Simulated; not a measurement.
# SnTl2As2S5, r2SCAN with spin-orbit coupling: a self-consistent calculation at fixed positions

Program: an electronic-structure code (development build), plane waves with its own PAW datasets. The cell is a crystal's, with a point defect. It was generated, and needn't be a real material.

## Input

Lengths are in Å, energies in eV and positions fractional. Keys for the starting density, mixing and convergence are left out.

```yaml
crystal:
  lattice:
    - [6.816223, -0.005459, -0.271473]
    - [-3.412839, 5.807164, 0.204406]
    - [-0.291143, 0.085038, 7.41358]
  atoms:
    - { symbol: Sn, position: [0.047325, 0.018248, 0.010542] }
    - { symbol: Tl, position: [0.331982, 0.655409, 0.371891] }
    - { symbol: Tl, position: [0.642798, 0.3411, 0.577477] }
    - { symbol: As, position: [0.318568, 0.693475, 0.939204] }
    - { symbol: As, position: [0.682311, 0.30189, 0.063402] }
    - { symbol: S, position: [0.196402, 0.328582, 0.774874] }
    - { symbol: S, position: [0.679789, 0.91764, 0.750115] }
    - { symbol: S, position: [0.76101, 0.68235, 0.222861] }
    - { symbol: S, position: [0.306864, 0.093725, 0.228547] }
    - { symbol: S, position: [0.842705, 0.184859, 0.214707] }
kpoints:
  mp_grid: { grid: [3, 3, 3], shift: [0.5, 0.5, 0.5] }
magnetization:
  noncollinear: true
  spin_orbit: true
scf:
  occupations: { method: fermi_dirac }
hamiltonian:
  pseudopotentials: { kind: paw_fr }
  xc: r2scan
basis:
  ecutwfc: 500
```

## Result

- Free energy: -43129.6059 eV per cell, -4312.9606 eV per atom (its zero depends on the PAW datasets)
- Energy extrapolated to zero smearing: -43129.5886 eV per cell
- Valence electrons: 100
- k-points at the start of the run: 14
- Spin: spinor wavefunctions, with every site's spin moment under 0.01 μB

Electrons near each atom are the smooth valence density's integral over a sphere (radii in Å: Sn 1.40, Tl 1.40, As 1.40, S 1.32). The spheres may overlap, only waves up to 11 Å⁻¹ are summed, and the values aren't ionic charges.

| Atom | Electrons |
|---|---|
| Sn 1 | 12.33 |
| Tl 2 | 11.14 |
| Tl 3 | 11.12 |
| As 4 | 13.64 |
| As 5 | 14.27 |
| S 6 | 5.20 |
| S 7 | 5.07 |
| S 8 | 5.15 |
| S 9 | 5.44 |
| S 10 | 5.68 |

Long-wave Fourier components of the smooth valence density, as its integral over the cell times exp(-iG·r), in electrons:

| h k l | d, Å | Re | Im |
|---|---|---|---|
| 0 0 1 | 7.395 | 23.5 | -8.92 |
| 1 -1 0 | 5.868 | -9.12 | 3.17 |
| 1 0 0 | 5.867 | -10.9 | -0.17 |
| 0 1 0 | 5.803 | -3.13 | -5.95 |
| 1 -1 -1 | 4.787 | 6.93 | -1.06 |
| 1 0 -1 | 4.728 | 7.37 | -2.13 |
| 0 1 1 | 4.618 | 11.5 | -1.67 |
| 0 1 -1 | 4.515 | 11.4 | 0.25 |
| 1 0 1 | 4.475 | 12.0 | -5.15 |
| 1 -1 1 | 4.428 | -5.64 | 2.69 |
| 0 0 2 | 3.697 | 12.9 | -2.55 |
| 2 -1 0 | 3.400 | 38.1 | -1.58 |
| 1 -2 0 | 3.363 | 38.3 | -1.61 |
| 1 1 0 | 3.362 | 36.8 | -3.05 |

This state isn't known to be the ground state.
